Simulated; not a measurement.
# In2Na2N2, r2SCAN with spin-orbit coupling: a self-consistent calculation at fixed positions

Program: an electronic-structure code (development build), plane waves with its own PAW datasets. The cell is a known structure type with other elements put in, then strained and with its atoms displaced. It was generated, and needn't be a real material.

## Input

Lengths are in Å, energies in eV and positions fractional. Keys for the starting density, mixing and convergence are left out.

```yaml
crystal:
  lattice:
    - [1.589237, 2.748304, 0.010188]
    - [-1.693989, 2.808782, -0.018955]
    - [0.095305, -0.016551, 10.894703]
  atoms:
    - { symbol: In, position: [0.984466, 0.1132, 0.999949] }
    - { symbol: In, position: [0.009899, 0.025292, 0.495072] }
    - { symbol: Na, position: [0.423288, 0.266835, 0.228012] }
    - { symbol: Na, position: [0.561908, 0.668837, 0.746851] }
    - { symbol: "N", position: [0.666983, 0.624434, 0.104189] }
    - { symbol: "N", position: [0.327541, 0.354522, 0.592703] }
kpoints:
  mp_grid: { grid: [6, 6, 2], shift: [0.0, 0.0, 0.5] }
magnetization:
  noncollinear: true
  spin_orbit: true
scf:
  occupations: { method: fermi_dirac, width: 0.0134 }
hamiltonian:
  pseudopotentials: { kind: paw_fr }
  xc: r2scan
basis:
  ecutwfc: 500
```

## Result

- Free energy: -14948.8858 eV per cell, -2491.4810 eV per atom (its zero depends on the PAW datasets)
- Energy extrapolated to zero smearing: -14948.8845 eV per cell
- Valence electrons: 54
- k-points at the start of the run: 36
- Spin: spinor wavefunctions, with every site's spin moment under 0.01 μB

Electrons near each atom are the smooth valence density's integral over a sphere (radii in Å: In 1.40, Na 1.40, N 1.02). The spheres may overlap, only waves up to 11 Å⁻¹ are summed, and the values aren't ionic charges.

| Atom | Electrons |
|---|---|
| In 1 | 11.91 |
| In 2 | 11.70 |
| Na 3 | 8.57 |
| Na 4 | 8.39 |
| N 5 | 4.94 |
| N 6 | 4.84 |

Long-wave Fourier components of the smooth valence density, as its integral over the cell times exp(-iG·r), in electrons:

| h k l | d, Å | Re | Im |
|---|---|---|---|
| 0 0 1 | 10.893 | 0.84 | -0.59 |
| 0 0 2 | 5.447 | 8.76 | -10.6 |
| 0 0 3 | 3.631 | -3.32 | -1.10 |
| 0 1 0 | 2.872 | 4.32 | -6.95 |
| 0 1 -1 | 2.789 | 7.33 | 1.87 |
| 1 0 0 | 2.780 | -0.89 | -0.34 |
| 1 1 0 | 2.777 | 8.79 | -6.19 |
| 0 1 1 | 2.766 | -10.9 | -2.83 |
| 0 0 4 | 2.723 | 20.4 | 1.03 |
| 1 0 1 | 2.703 | -2.81 | 4.84 |
| 1 1 -1 | 2.693 | -9.65 | -9.02 |
| 1 1 1 | 2.689 | 7.74 | -3.66 |
| 1 0 -1 | 2.685 | 1.43 | 5.48 |
| 0 1 -2 | 2.558 | 15.2 | -9.65 |

A later search on this cell and these settings reached a lower state, so the state above isn't the ground state.
